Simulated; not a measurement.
# Ce2S2, PBE: a self-consistent calculation at fixed positions

Program: an electronic-structure code (development build), plane waves with its own PAW datasets. The cell is strained, with displaced atoms. It was generated, and needn't be a real material.

## Input

Lengths are in Å, energies in eV and positions fractional. Keys for the starting density, mixing and convergence are left out.

```yaml
crystal:
  lattice:
    - [-2.874893, -0.02476, 2.903254]
    - [2.861115, -0.03885, 2.889476]
    - [-0.014091, 5.606112, -0.06361]
  atoms:
    - { symbol: Ce, position: [0.048433, 0.955989, 0.985087] }
    - { symbol: Ce, position: [0.507039, 0.420741, 0.477543] }
    - { symbol: S, position: [0.030804, 0.976593, 0.514765] }
    - { symbol: S, position: [0.489184, 0.532331, 0.012793] }
kpoints:
  mp_grid: { grid: [5, 5, 3], shift: [0.5, 0.5, 0.0] }
magnetization:
  spin_polarized: false
scf:
  occupations: { method: fermi_dirac }
  lower_state_search: "off"
hamiltonian:
  pseudopotentials: { kind: paw }
  xc: pbe
basis:
  ecutwfc: 420
```

## Result

- Free energy: -14962.6348 eV per cell, -3740.6587 eV per atom (its zero depends on the PAW datasets)
- Energy extrapolated to zero smearing: -14962.4652 eV per cell
- Valence electrons: 36
- k-points at the start of the run: 38
- Spin: not polarised

Electrons near each atom are the smooth valence density's integral over a sphere (radii in Å: Ce 1.40, S 1.32). The spheres may overlap, only waves up to 11 Å⁻¹ are summed, and the values aren't ionic charges.

| Atom | Electrons |
|---|---|
| Ce 1 | 9.49 |
| Ce 2 | 9.42 |
| S 3 | 5.52 |
| S 4 | 5.56 |

Long-wave Fourier components of the smooth valence density, as its integral over the cell times exp(-iG·r), in electrons:

| h k l | d, Å | Re | Im |
|---|---|---|---|
| 0 0 1 | 5.605 | 0.06 | -0.36 |
| 1 0 0 | 4.085 | -0.37 | -2.84 |
| 0 1 0 | 4.066 | 0.62 | -0.04 |
| 0 1 -1 | 3.321 | 4.20 | 2.52 |
| 1 0 -1 | 3.321 | 4.05 | -3.27 |
| 1 0 1 | 3.283 | 4.42 | 0.32 |
| 0 1 1 | 3.261 | 3.14 | 5.79 |
| 1 1 0 | 2.896 | 13.1 | 1.31 |
| 1 -1 0 | 2.868 | 11.8 | -4.65 |
| 0 0 2 | 2.803 | 12.4 | 1.06 |
| 1 1 -1 | 2.596 | 0.18 | -1.67 |
| 1 -1 1 | 2.558 | -0.01 | 0.92 |
| 1 1 1 | 2.550 | 0.56 | -1.77 |
| 1 -1 -1 | 2.548 | -0.07 | 1.15 |

This state isn't known to be the ground state.
